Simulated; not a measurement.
# Sn6Mg7, PBE: a self-consistent calculation at fixed positions

Program: an electronic-structure code (development build), plane waves with its own PAW datasets. The cell is a crystal's, with a point defect. It was generated, and needn't be a real material.

## Input

Lengths are in Å, energies in eV and positions fractional. Keys for the starting density, mixing and convergence are left out.

```yaml
crystal:
  lattice:
    - [-0.090112, 4.841792, 4.899486]
    - [4.848377, -0.104944, 4.914319]
    - [4.837864, 4.846112, -0.094432]
  atoms:
    - { symbol: Sn, position: [0.630732, 0.62479, 0.619929] }
    - { symbol: Sn, position: [0.126275, 0.620603, 0.635504] }
    - { symbol: Sn, position: [0.636514, 0.620747, 0.112955] }
    - { symbol: Sn, position: [0.621113, 0.130722, 0.621527] }
    - { symbol: Sn, position: [0.993819, 0.999244, 0.00604] }
    - { symbol: Sn, position: [0.249737, 0.257278, 0.241429] }
    - { symbol: Mg, position: [0.388711, 0.373414, 0.387041] }
    - { symbol: Mg, position: [0.402432, 0.85792, 0.863126] }
    - { symbol: Mg, position: [0.377627, 0.383065, 0.854962] }
    - { symbol: Mg, position: [0.861273, 0.399123, 0.889485] }
    - { symbol: Mg, position: [0.864296, 0.871097, 0.858478] }
    - { symbol: Mg, position: [0.395276, 0.853239, 0.382213] }
    - { symbol: Mg, position: [0.869684, 0.864508, 0.401152] }
kpoints:
  mp_grid: { grid: [3, 3, 3], shift: [0.5, 0.5, 0.5] }
magnetization:
  spin_polarized: false
scf:
  occupations: { method: fermi_dirac }
  lower_state_search: "off"
hamiltonian:
  pseudopotentials: { kind: paw }
  xc: pbe
basis:
  ecutwfc: 420
```

## Result

- Free energy: -49585.1236 eV per cell, -3814.2403 eV per atom (its zero depends on the PAW datasets)
- Energy extrapolated to zero smearing: -49585.0032 eV per cell
- Valence electrons: 154
- k-points at the start of the run: 14
- Spin: not polarised

Electrons near each atom are the smooth valence density's integral over a sphere (radii in Å: Sn 1.40, Mg 1.40). The spheres may overlap, only waves up to 11 Å⁻¹ are summed, and the values aren't ionic charges.

| Atom | Electrons |
|---|---|
| Sn 1 | 12.82 |
| Sn 2 | 12.95 |
| Sn 3 | 12.88 |
| Sn 4 | 12.85 |
| Sn 5 | 12.87 |
| Sn 6 | 12.68 |
| Mg 7 | 9.93 |
| Mg 8 | 9.83 |
| Mg 9 | 9.98 |
| Mg 10 | 10.00 |
| Mg 11 | 9.98 |
| Mg 12 | 9.77 |
| Mg 13 | 9.89 |

Long-wave Fourier components of the smooth valence density, as its integral over the cell times exp(-iG·r), in electrons:

| h k l | d, Å | Re | Im |
|---|---|---|---|
| 0 1 0 | 5.722 | -3.17 | 13.6 |
| 0 0 1 | 5.705 | -0.31 | 14.5 |
| 1 0 0 | 5.700 | -13.9 | 3.46 |
| 1 1 1 | 5.561 | -2.36 | -14.5 |
| 1 1 0 | 4.953 | -2.39 | 9.50 |
| 1 0 1 | 4.895 | 1.72 | 7.72 |
| 0 1 1 | 4.887 | -4.55 | -8.87 |
| 0 1 -1 | 3.521 | 11.3 | 0.04 |
| 1 0 -1 | 3.508 | 26.6 | 2.26 |
| 1 -1 0 | 3.495 | 26.9 | 1.17 |
| 1 2 1 | 3.450 | 11.4 | 2.27 |
| 2 1 1 | 3.443 | 26.4 | 0.69 |
| 1 1 2 | 3.423 | 11.2 | -3.71 |
| 1 1 -1 | 3.006 | 15.5 | -25.3 |

This state isn't known to be the ground state.
